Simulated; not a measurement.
# Cr4Te2O10, PBE: a self-consistent calculation at fixed positions

Program: an electronic-structure code (development build), plane waves with its own PAW datasets. The cell is a known structure type with other elements put in, then strained and with its atoms displaced. It was generated, and needn't be a real material.

## Input

Lengths are in Å, energies in eV and positions fractional. Keys for the starting density, mixing and convergence are left out.

```yaml
crystal:
  lattice:
    - [-0.033085, 5.102717, -0.01018]
    - [5.866495, -2.589281, 0.01769]
    - [-2.141996, 2.576191, -5.57346]
  atoms:
    - { symbol: Cr, position: [0.274713, 0.391659, 0.803089] }
    - { symbol: Cr, position: [0.274995, 0.879766, 0.311041] }
    - { symbol: Cr, position: [0.602706, 0.026526, 0.798976] }
    - { symbol: Cr, position: [0.620694, 0.537394, 0.307568] }
    - { symbol: Te, position: [0.955324, 0.70465, 0.810047] }
    - { symbol: Te, position: [0.945691, 0.216595, 0.314003] }
    - { symbol: O, position: [0.679967, 0.499925, 0.94336] }
    - { symbol: O, position: [0.886991, 0.010319, 0.451349] }
    - { symbol: O, position: [0.250632, 0.902376, 0.688812] }
    - { symbol: O, position: [0.989584, 0.41876, 0.17372] }
    - { symbol: O, position: [0.073667, 0.473353, 0.56138] }
    - { symbol: O, position: [0.812947, 0.991898, 0.069141] }
    - { symbol: O, position: [0.61133, 0.226088, 0.445414] }
    - { symbol: O, position: [0.213828, 0.746548, 0.946507] }
    - { symbol: O, position: [0.305749, 0.184055, 0.190034] }
    - { symbol: O, position: [0.747324, 0.704381, 0.678156] }
kpoints:
  mp_grid: { grid: [4, 4, 3], shift: [0.5, 0.0, 0.5] }
magnetization:
  spin_polarized: false
scf:
  occupations: { method: fermi_dirac, width: 0.0421 }
  lower_state_search: "off"
hamiltonian:
  pseudopotentials: { kind: paw }
  xc: pbe
basis:
  ecutwfc: 420
```

## Result

- Free energy: -33115.3341 eV per cell, -2069.7084 eV per atom (its zero depends on the PAW datasets)
- Energy extrapolated to zero smearing: -33115.2514 eV per cell
- Valence electrons: 148
- k-points at the start of the run: 24
- Spin: not polarised

Electrons near each atom are the smooth valence density's integral over a sphere (radii in Å: Cr 1.40, Te 1.40, O 0.95). The spheres may overlap, only waves up to 11 Å⁻¹ are summed, and the values aren't ionic charges.

| Atom | Electrons |
|---|---|
| Cr 1 | 12.93 |
| Cr 2 | 12.94 |
| Cr 3 | 13.25 |
| Cr 4 | 13.07 |
| Te 5 | 18.19 |
| Te 6 | 18.10 |
| O 7 | 5.87 |
| O 8 | 5.85 |
| O 9 | 5.97 |
| O 10 | 5.84 |
| O 11 | 6.17 |
| O 12 | 6.01 |
| O 13 | 6.13 |
| O 14 | 5.92 |
| O 15 | 5.89 |
| O 16 | 6.09 |

Long-wave Fourier components of the smooth valence density, as its integral over the cell times exp(-iG·r), in electrons:

| h k l | d, Å | Re | Im |
|---|---|---|---|
| 0 0 1 | 5.564 | -1.59 | 0.58 |
| 0 1 0 | 5.461 | -0.23 | 1.03 |
| 0 1 -1 | 4.866 | 16.5 | 10.9 |
| 1 -1 1 | 4.543 | 6.48 | -4.65 |
| 1 0 0 | 4.495 | 10.9 | 3.95 |
| 1 -1 0 | 4.065 | -6.20 | -4.64 |
| 1 0 1 | 4.048 | 0.93 | -5.63 |
| 0 1 1 | 3.344 | -21.6 | 2.94 |
| 1 -1 2 | 3.147 | 1.89 | 2.71 |
| 1 0 -1 | 3.122 | -3.56 | 0.14 |
| 1 -2 1 | 3.117 | 0.11 | 1.49 |
| 1 1 0 | 3.078 | -1.35 | 0.53 |
| 0 1 -2 | 2.942 | 0.60 | -0.65 |
| 0 2 -1 | 2.896 | 3.73 | -0.69 |

This state isn't known to be the ground state.
